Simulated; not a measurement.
# TlKN3O6, PBE: a self-consistent calculation at fixed positions

Program: an electronic-structure code (development build), plane waves with its own PAW datasets. The cell is a known structure type with other elements put in, then strained and with its atoms displaced. It was generated, and needn't be a real material.

## Input

Lengths are in Å, energies in eV and positions fractional. Keys for the starting density, mixing and convergence are left out.

```yaml
crystal:
  lattice:
    - [5.471627, 0.082884, 0.132375]
    - [0.082884, 5.742195, -0.114323]
    - [0.132375, -0.114323, 5.504811]
  atoms:
    - { symbol: Tl, position: [0.006853, 0.001996, 0.983213] }
    - { symbol: K, position: [0.517181, 0.505661, 0.499569] }
    - { symbol: "N", position: [0.999194, 0.522266, 0.482627] }
    - { symbol: "N", position: [0.510687, 0.015942, 0.483425] }
    - { symbol: "N", position: [0.513991, 0.510804, 0.993167] }
    - { symbol: O, position: [0.028519, 0.214535, 0.510611] }
    - { symbol: O, position: [0.966923, 0.807737, 0.516373] }
    - { symbol: O, position: [0.527459, 0.992293, 0.219979] }
    - { symbol: O, position: [0.47487, 0.034477, 0.788114] }
    - { symbol: O, position: [0.226805, 0.520161, 0.01179] }
    - { symbol: O, position: [0.732296, 0.51517, 0.970231] }
kpoints:
  mp_grid: { grid: [4, 3, 4], shift: [0.5, 0.5, 0.5] }
magnetization:
  spin_polarized: false
scf:
  occupations: { method: fermi_dirac }
  lower_state_search: "off"
hamiltonian:
  pseudopotentials: { kind: paw }
  xc: pbe
basis:
  ecutwfc: 420
```

## Result

- Free energy: -17513.9129 eV per cell, -1592.1739 eV per atom (its zero depends on the PAW datasets)
- Energy extrapolated to zero smearing: -17513.7106 eV per cell
- Valence electrons: 73
- k-points at the start of the run: 24
- Spin: not polarised

Electrons near each atom are the smooth valence density's integral over a sphere (radii in Å: Tl 1.40, K 1.40, N 1.02, O 0.95). The spheres may overlap, only waves up to 11 Å⁻¹ are summed, and the values aren't ionic charges.

| Atom | Electrons |
|---|---|
| Tl 1 | 11.07 |
| K 2 | 7.86 |
| N 3 | 4.34 |
| N 4 | 4.60 |
| N 5 | 5.45 |
| O 6 | 5.27 |
| O 7 | 5.33 |
| O 8 | 5.47 |
| O 9 | 5.31 |
| O 10 | 5.33 |
| O 11 | 5.90 |

Long-wave Fourier components of the smooth valence density, as its integral over the cell times exp(-iG·r), in electrons:

| h k l | d, Å | Re | Im |
|---|---|---|---|
| 0 1 0 | 5.737 | 2.22 | 0.59 |
| 0 0 1 | 5.497 | 0.81 | 1.86 |
| 1 0 0 | 5.465 | -0.69 | 1.11 |
| 0 1 -1 | 4.054 | -0.29 | 0.43 |
| 1 1 0 | 4.020 | 2.11 | 0.20 |
| 1 0 1 | 3.974 | -0.29 | 0.02 |
| 1 -1 0 | 3.897 | 5.85 | -1.71 |
| 0 1 1 | 3.889 | 1.83 | 1.34 |
| 1 0 -1 | 3.784 | -1.08 | -2.64 |
| 1 -1 1 | 3.279 | 9.42 | 2.60 |
| 1 1 1 | 3.255 | 10.5 | 0.96 |
| 1 1 -1 | 3.234 | 7.54 | -2.36 |
| 1 -1 -1 | 3.088 | 1.54 | -2.22 |
| 0 2 0 | 2.868 | 29.2 | -4.49 |

This state isn't known to be the ground state.
